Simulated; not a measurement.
# Sc2Cl6, r2SCAN +U: a self-consistent calculation at fixed positions

Program: an electronic-structure code (development build), plane waves with its own PAW datasets. The cell matches entry 1558410 of the Crystallography Open Database, at 1.006 times its volume per atom.

## Input

Lengths are in Å, energies in eV and positions fractional. Keys for the starting density, mixing and convergence are left out.

```yaml
crystal:
  lattice:
    - [6.389656, 0.0, 0.0]
    - [-3.194828, 5.533608, 0.0]
    - [0.0, -3.689068, 5.941303]
  atoms:
    - { symbol: Sc, position: [0.3333, 0.6666, 0.9999] }
    - { symbol: Sc, position: [0.6667, 0.3334, 0.0001] }
    - { symbol: Cl, position: [0.7334, 0.1572, 0.2373] }
    - { symbol: Cl, position: [0.0801, 0.8135, 0.2373] }
    - { symbol: Cl, position: [0.4238, 0.5039, 0.2373] }
    - { symbol: Cl, position: [0.2666, 0.8428, 0.7627] }
    - { symbol: Cl, position: [0.9199, 0.1865, 0.7627] }
    - { symbol: Cl, position: [0.5762, 0.4961, 0.7627] }
kpoints:
  mp_grid: { grid: [4, 4, 3], shift: [0.0, 0.0, 0.0] }
magnetization:
  spin_polarized: false
scf:
  occupations: { method: fermi_dirac, width: 0.0159 }
  lower_state_search: "off"
hamiltonian:
  pseudopotentials: { kind: paw }
  xc: r2scan
  hubbard:
    projectors: all-electron-ortho-atomic
    sites: [{ species: Sc, l: d, u_eff: 1.33 }]
basis:
  ecutwfc: 500
```

## Result

- Free energy: -10800.2348 eV per cell, -1350.0293 eV per atom (its zero depends on the PAW datasets)
- Energy extrapolated to zero smearing: -10800.2348 eV per cell
- Valence electrons: 64
- k-points at the start of the run: 26
- Spin: not polarised

Electrons near each atom are the smooth valence density's integral over a sphere (radii in Å: Sc 1.40, Cl 1.28). The spheres may overlap, only waves up to 11 Å⁻¹ are summed, and the values aren't ionic charges.

| Atom | Electrons |
|---|---|
| Sc 1 | 9.41 |
| Sc 2 | 9.41 |
| Cl 3 | 6.26 |
| Cl 4 | 6.26 |
| Cl 5 | 6.26 |
| Cl 6 | 6.26 |
| Cl 7 | 6.26 |
| Cl 8 | 6.26 |

Eigenvalues of the Hubbard occupation matrices (for one spin):

- Sc 1 3d: 0.08 0.09 0.09 0.22 0.22
- Sc 2 3d: 0.08 0.09 0.09 0.22 0.22

Long-wave Fourier components of the smooth valence density, as its integral over the cell times exp(-iG·r), in electrons:

| h k l | d, Å | Re | Im |
|---|---|---|---|
| 0 0 1 | 5.941 | 20.8 | 0.00 |
| 0 1 -1 | 5.285 | -9.86 | 0.00 |
| 1 0 0 | 5.285 | -9.86 | 0.00 |
| 1 -1 0 | 5.285 | -9.86 | 0.00 |
| 0 1 0 | 4.701 | -8.77 | 0.00 |
| 1 0 -1 | 4.701 | -8.77 | 0.00 |
| 1 -1 1 | 4.701 | -8.77 | 0.00 |
| 0 1 -2 | 3.471 | -6.47 | 0.00 |
| 1 0 1 | 3.471 | -6.47 | 0.00 |
| 1 -1 -1 | 3.471 | -6.47 | 0.00 |
| 1 1 -1 | 3.195 | 1.55 | 0.00 |
| 1 -2 1 | 3.195 | 1.55 | 0.00 |
| 2 -1 0 | 3.195 | 1.55 | 0.00 |
| 0 1 1 | 2.997 | -5.40 | 0.00 |

This state isn't known to be the ground state.
